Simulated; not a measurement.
# Bi2V2O8, r2SCAN: a self-consistent calculation at fixed positions

Program: an electronic-structure code (development build), plane waves with its own PAW datasets. The cell is disordered. It was generated, and needn't be a real material.

## Input

Lengths are in Å, energies in eV and positions fractional. Keys for the starting density, mixing and convergence are left out.

```yaml
crystal:
  lattice:
    - [4.971244, 0.501698, 0.349294]
    - [0.462254, 5.738749, -0.501162]
    - [-1.020625, -0.080765, 5.85653]
  atoms:
    - { symbol: Bi, position: [0.34164, 0.019221, 0.788874] }
    - { symbol: Bi, position: [0.139264, 0.55081, 0.751279] }
    - { symbol: V, position: [0.415991, 0.211094, 0.343192] }
    - { symbol: V, position: [0.639393, 0.683343, 0.410995] }
    - { symbol: O, position: [0.788783, 0.115106, 0.943006] }
    - { symbol: O, position: [0.789269, 0.04338, 0.624396] }
    - { symbol: O, position: [0.087132, 0.919354, 0.091538] }
    - { symbol: O, position: [0.730368, 0.832319, 0.05003] }
    - { symbol: O, position: [0.057923, 0.618323, 0.181125] }
    - { symbol: O, position: [0.704554, 0.449474, 0.916653] }
    - { symbol: O, position: [0.051418, 0.30655, 0.03968] }
    - { symbol: O, position: [0.903443, 0.280928, 0.478279] }
kpoints:
  mp_grid: { grid: [4, 3, 3], shift: [0.5, 0.0, 0.5] }
magnetization:
  spin_polarized: false
scf:
  occupations: { method: fermi_dirac }
  lower_state_search: "off"
hamiltonian:
  pseudopotentials: { kind: paw }
  xc: r2scan
basis:
  ecutwfc: 500
```

## Result

- Free energy: -35171.6447 eV per cell, -2930.9704 eV per atom (its zero depends on the PAW datasets)
- Energy extrapolated to zero smearing: -35171.4351 eV per cell
- Valence electrons: 104
- k-points at the start of the run: 18
- Spin: not polarised

Electrons near each atom are the smooth valence density's integral over a sphere (radii in Å: Bi 1.40, V 1.40, O 0.95). The spheres may overlap, only waves up to 11 Å⁻¹ are summed, and the values aren't ionic charges.

| Atom | Electrons |
|---|---|
| Bi 1 | 12.69 |
| Bi 2 | 12.61 |
| V 3 | 11.44 |
| V 4 | 11.44 |
| O 5 | 5.34 |
| O 6 | 5.39 |
| O 7 | 5.37 |
| O 8 | 5.37 |
| O 9 | 5.33 |
| O 10 | 5.34 |
| O 11 | 5.42 |
| O 12 | 5.41 |

Long-wave Fourier components of the smooth valence density, as its integral over the cell times exp(-iG·r), in electrons:

| h k l | d, Å | Re | Im |
|---|---|---|---|
| 0 0 1 | 5.886 | 5.41 | 5.58 |
| 0 1 0 | 5.665 | 3.33 | -4.52 |
| 1 0 0 | 4.915 | 4.59 | 2.08 |
| 0 1 -1 | 4.295 | 2.50 | -1.37 |
| 1 1 0 | 4.054 | -14.8 | 0.50 |
| 1 0 -1 | 3.942 | 6.43 | -6.67 |
| 0 1 1 | 3.898 | 5.62 | 5.24 |
| 1 0 1 | 3.624 | 18.3 | 0.55 |
| 1 1 -1 | 3.581 | 3.63 | -1.96 |
| 1 -1 0 | 3.445 | -4.55 | -0.42 |
| 1 1 1 | 3.140 | 3.99 | 5.77 |
| 1 -1 -1 | 2.974 | 1.67 | 12.2 |
| 1 -1 1 | 2.972 | -10.2 | -17.6 |
| 0 0 2 | 2.943 | 1.72 | 10.0 |

This state isn't known to be the ground state.
